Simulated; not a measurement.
# I4C2H4, a composed functional: a self-consistent calculation at fixed positions

Program: an electronic-structure code (development build), plane waves with its own PAW datasets. The cell is disordered. It was generated, and needn't be a real material.

## Input

Lengths are in Å, energies in eV and positions fractional. Keys for the starting density, mixing and convergence are left out.

```yaml
crystal:
  lattice:
    - [6.36567, 0.866129, -0.567235]
    - [0.37139, 6.006882, 0.353082]
    - [-0.453396, 0.337743, 6.793279]
  atoms:
    - { symbol: I, position: [0.289113, 0.705003, 0.533603] }
    - { symbol: I, position: [0.71708, 0.31093, 0.295282] }
    - { symbol: I, position: [0.805646, 0.773241, 0.708984] }
    - { symbol: I, position: [0.409584, 0.915667, 0.059846] }
    - { symbol: C, position: [0.41947, 0.18441, 0.649606] }
    - { symbol: C, position: [0.936618, 0.775682, 0.159422] }
    - { symbol: H, position: [0.203876, 0.382309, 0.133912] }
    - { symbol: H, position: [0.16372, 0.178068, 0.386772] }
    - { symbol: H, position: [0.164131, 0.362088, 0.817514] }
    - { symbol: H, position: [0.538434, 0.409439, 0.887333] }
kpoints:
  mp_grid: { grid: [3, 3, 3], shift: [0.0, 0.5, 0.5] }
magnetization:
  spin_polarized: false
scf:
  occupations: { method: fermi_dirac, width: 0.0151 }
  lower_state_search: "off"
hamiltonian:
  pseudopotentials: { kind: paw }
  xc:
    exchange: { pbe: { weight: 1.0, kappa: 0.947, mu: 0.1597 } }
    correlation: pbe
basis:
  ecutwfc: 420
```

## Result

- Free energy: -30371.7493 eV per cell, -3037.1749 eV per atom (its zero depends on the PAW datasets)
- Energy extrapolated to zero smearing: -30371.7472 eV per cell
- Valence electrons: 80
- k-points at the start of the run: 14
- Spin: not polarised

Electrons near each atom are the smooth valence density's integral over a sphere (radii in Å: I 1.40, C 1.06, H 0.66). The spheres may overlap, only waves up to 11 Å⁻¹ are summed, and the values aren't ionic charges.

| Atom | Electrons |
|---|---|
| I 1 | 14.85 |
| I 2 | 14.86 |
| I 3 | 14.87 |
| I 4 | 14.85 |
| C 5 | 2.85 |
| C 6 | 2.79 |
| H 7 | 0.40 |
| H 8 | 0.40 |
| H 9 | 0.40 |
| H 10 | 0.39 |

Long-wave Fourier components of the smooth valence density, as its integral over the cell times exp(-iG·r), in electrons:

| h k l | d, Å | Re | Im |
|---|---|---|---|
| 0 0 1 | 6.681 | -7.93 | -2.23 |
| 1 0 0 | 6.240 | -13.5 | 3.62 |
| 0 1 0 | 5.865 | 5.47 | 19.8 |
| 1 0 -1 | 5.005 | -7.54 | -5.12 |
| 1 1 0 | 4.801 | 4.43 | -2.47 |
| 0 1 1 | 4.737 | -6.74 | -1.68 |
| 1 0 1 | 4.216 | -2.98 | 5.67 |
| 0 1 -1 | 4.139 | 31.7 | -4.61 |
| 1 1 -1 | 3.937 | -5.43 | 7.90 |
| 1 -1 0 | 3.889 | -17.4 | -7.60 |
| 1 1 1 | 3.862 | -27.6 | -27.7 |
| 1 -1 -1 | 3.690 | 4.33 | -24.7 |
| 0 0 2 | 3.341 | -2.74 | -14.7 |
| 1 0 -2 | 3.179 | -1.86 | -34.5 |

This state isn't known to be the ground state.
